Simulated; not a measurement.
# Hg3Zn, r2SCAN: a self-consistent calculation at fixed positions

Program: an electronic-structure code (development build), plane waves with its own PAW datasets. The cell is a known structure type with other elements put in, at an estimated volume. It was generated, and needn't be a real material.

## Input

Lengths are in Å, energies in eV and positions fractional. Keys for the starting density, mixing and convergence are left out.

```yaml
crystal:
  lattice:
    - [4.360542, 0.0, 0.0]
    - [0.0, 4.360542, 0.0]
    - [0.0, 0.0, 4.360542]
  atoms:
    - { symbol: Hg, position: [0.0, 0.5, 0.5] }
    - { symbol: Hg, position: [0.5, 0.0, 0.5] }
    - { symbol: Hg, position: [0.5, 0.5, 0.0] }
    - { symbol: Zn, position: [0.0, 0.0, 0.0] }
kpoints:
  mp_grid: { grid: [4, 4, 4], shift: [0.5, 0.5, 0.5] }
magnetization:
  spin_polarized: false
scf:
  occupations: { method: fermi_dirac, width: 0.0923 }
  lower_state_search: "off"
hamiltonian:
  pseudopotentials: { kind: paw }
  xc: r2scan
basis:
  ecutwfc: 500
```

## Result

- Free energy: -44808.4070 eV per cell, -11202.1018 eV per atom (its zero depends on the PAW datasets)
- Energy extrapolated to zero smearing: -44808.3656 eV per cell
- Valence electrons: 72
- k-points at the start of the run: 4
- Spin: not polarised

Electrons near each atom are the smooth valence density's integral over a sphere (radii in Å: Hg 1.40, Zn 1.40). The spheres may overlap, only waves up to 11 Å⁻¹ are summed, and the values aren't ionic charges.

| Atom | Electrons |
|---|---|
| Hg 1 | 18.62 |
| Hg 2 | 18.62 |
| Hg 3 | 18.62 |
| Zn 4 | 10.97 |

Long-wave Fourier components of the smooth valence density, as its integral over the cell times exp(-iG·r), in electrons:

| h k l | d, Å | Re | Im |
|---|---|---|---|
| 0 0 1 | 4.361 | -5.88 | 0.00 |
| 0 1 0 | 4.361 | -5.88 | 0.00 |
| 1 0 0 | 4.361 | -5.88 | 0.00 |
| 0 1 1 | 3.083 | -4.29 | 0.00 |
| 0 1 -1 | 3.083 | -4.29 | 0.00 |
| 1 0 1 | 3.083 | -4.29 | 0.00 |
| 1 0 -1 | 3.083 | -4.29 | 0.00 |
| 1 1 0 | 3.083 | -4.29 | 0.00 |
| 1 -1 0 | 3.083 | -4.29 | 0.00 |
| 1 1 1 | 2.518 | 39.3 | 0.00 |
| 1 1 -1 | 2.518 | 39.3 | 0.00 |
| 1 -1 1 | 2.518 | 39.3 | 0.00 |
| 1 -1 -1 | 2.518 | 39.3 | 0.00 |
| 0 0 2 | 2.180 | 33.3 | 0.00 |

This state isn't known to be the ground state.
